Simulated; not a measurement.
# Lu2Si2Al, a composed functional: a self-consistent calculation at fixed positions

Program: an electronic-structure code (development build), plane waves with its own PAW datasets. The cell is strained, with displaced atoms. It was generated, and needn't be a real material.

## Input

Lengths are in Å, energies in eV and positions fractional. Keys for the starting density, mixing and convergence are left out.

```yaml
crystal:
  lattice:
    - [0.012588, 0.011149, 3.948961]
    - [4.249738, -2.80589, 1.979831]
    - [4.212612, 2.769416, -1.953353]
  atoms:
    - { symbol: Lu, position: [0.501945, 0.776993, 0.716856] }
    - { symbol: Lu, position: [0.470961, 0.359459, 0.262584] }
    - { symbol: Si, position: [0.716473, 0.71539, 0.290458] }
    - { symbol: Si, position: [0.183962, 0.318524, 0.702333] }
    - { symbol: Al, position: [0.027704, 0.950587, 0.974497] }
kpoints:
  mp_grid: { grid: [3, 2, 2], shift: [0, 0, 0] }
magnetization:
  spin_polarized: false
scf:
  occupations: { method: gaussian, width: 0.1878 }
hamiltonian:
  pseudopotentials: { kind: paw }
  xc:
    exchange: pbe
    correlation: pbe
    exx: { coeff: 0.41, omega: 0.233 }
basis:
  ecutwfc: 420
```

## Result

The hybrid ran on the mesh above. Its free energy and density were then corrected to a 6×4×4 mesh, by adding the change that a PBE run showed between the two meshes.

- Free energy: -31277.1952 eV per cell, -6255.4390 eV per atom (its zero depends on the PAW datasets)
- Valence electrons: 61
- k-points at the start of the run: 8
- Spin: not polarised

Electrons near each atom are the smooth valence density's integral over a sphere (radii in Å: Lu 1.40, Si 1.40, Al 1.40). The spheres may overlap, only waves up to 11 Å⁻¹ are summed, and the values aren't ionic charges.

| Atom | Electrons |
|---|---|
| Lu 1 | 23.07 |
| Lu 2 | 23.03 |
| Si 3 | 3.84 |
| Si 4 | 3.60 |
| Al 5 | 2.44 |

Long-wave Fourier components of the smooth valence density, as its integral over the cell times exp(-iG·r), in electrons:

| h k l | d, Å | Re | Im |
|---|---|---|---|
| 0 1 0 | 4.681 | -9.83 | 5.16 |
| 0 0 1 | 4.643 | -5.74 | -0.13 |
| 0 1 1 | 4.231 | -29.3 | 13.6 |
| 1 1 0 | 3.587 | 3.44 | -2.64 |
| 1 0 -1 | 3.570 | 6.75 | -1.14 |
| 1 0 0 | 3.233 | -34.6 | -3.09 |
| 1 1 -1 | 3.216 | -30.7 | 14.4 |
| 0 1 -1 | 2.793 | 27.6 | -15.2 |
| 1 2 0 | 2.573 | 21.1 | -19.6 |
| 1 1 1 | 2.569 | 28.6 | -8.07 |
| 1 -1 -1 | 2.569 | 24.8 | 11.8 |
| 1 0 -2 | 2.548 | 29.2 | -1.21 |
| 0 2 1 | 2.527 | 12.8 | -13.2 |
| 0 1 2 | 2.509 | 14.9 | -4.60 |

This state isn't known to be the ground state.
